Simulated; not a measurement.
# ErP, a composed functional: a self-consistent calculation at fixed positions

Program: an electronic-structure code (development build), plane waves with its own PAW datasets. The cell is a known structure type with other elements put in, at an estimated volume. It was generated, and needn't be a real material.

## Input

Lengths are in Å, energies in eV and positions fractional. Keys for the starting density, mixing and convergence are left out.

```yaml
crystal:
  lattice:
    - [0.0, 2.583992, 2.583992]
    - [2.583992, 0.0, 2.583992]
    - [2.583992, 2.583992, 0.0]
  atoms:
    - { symbol: Er, position: [0.0, 0.0, 0.0] }
    - { symbol: P, position: [0.5, 0.5, 0.5] }
kpoints:
  mp_grid: { grid: [6, 6, 6], shift: [0.0, 0.0, 0.0] }
magnetization:
  spin_polarized: false
scf:
  occupations: { method: cold, width: 0.0468 }
  lower_state_search: "off"
hamiltonian:
  pseudopotentials: { kind: paw }
  xc: { exchange: { pbe: 0.83, slater: 0.17 }, correlation: pbe }
basis:
  ecutwfc: 420
```

## Result

- Free energy: -12784.3844 eV per cell, -6392.1922 eV per atom (its zero depends on the PAW datasets)
- Energy extrapolated to zero smearing: -12784.3876 eV per cell
- Valence electrons: 27
- k-points at the start of the run: 16
- Spin: not polarised

Electrons near each atom are the smooth valence density's integral over a sphere (radii in Å: Er 1.40, P 1.39). The spheres may overlap, only waves up to 11 Å⁻¹ are summed, and the values aren't ionic charges.

| Atom | Electrons |
|---|---|
| Er 1 | 20.41 |
| P 2 | 4.93 |

Long-wave Fourier components of the smooth valence density, as its integral over the cell times exp(-iG·r), in electrons:

| h k l | d, Å | Re | Im |
|---|---|---|---|
| 0 0 1 | 2.984 | 12.7 | 0.00 |
| 0 1 0 | 2.984 | 12.7 | 0.00 |
| 1 0 0 | 2.984 | 12.7 | 0.00 |
| 1 1 1 | 2.984 | 12.7 | 0.00 |
| 0 1 1 | 2.584 | 14.2 | 0.00 |
| 1 0 1 | 2.584 | 14.2 | 0.00 |
| 1 1 0 | 2.584 | 14.2 | 0.00 |
| 0 1 -1 | 1.827 | 9.16 | 0.00 |
| 1 0 -1 | 1.827 | 9.16 | 0.00 |
| 1 1 2 | 1.827 | 9.16 | 0.00 |
| 1 2 1 | 1.827 | 9.16 | 0.00 |
| 1 -1 0 | 1.827 | 9.16 | 0.00 |
| 2 1 1 | 1.827 | 9.16 | 0.00 |
| 0 1 2 | 1.558 | 7.28 | 0.00 |

This state isn't known to be the ground state.
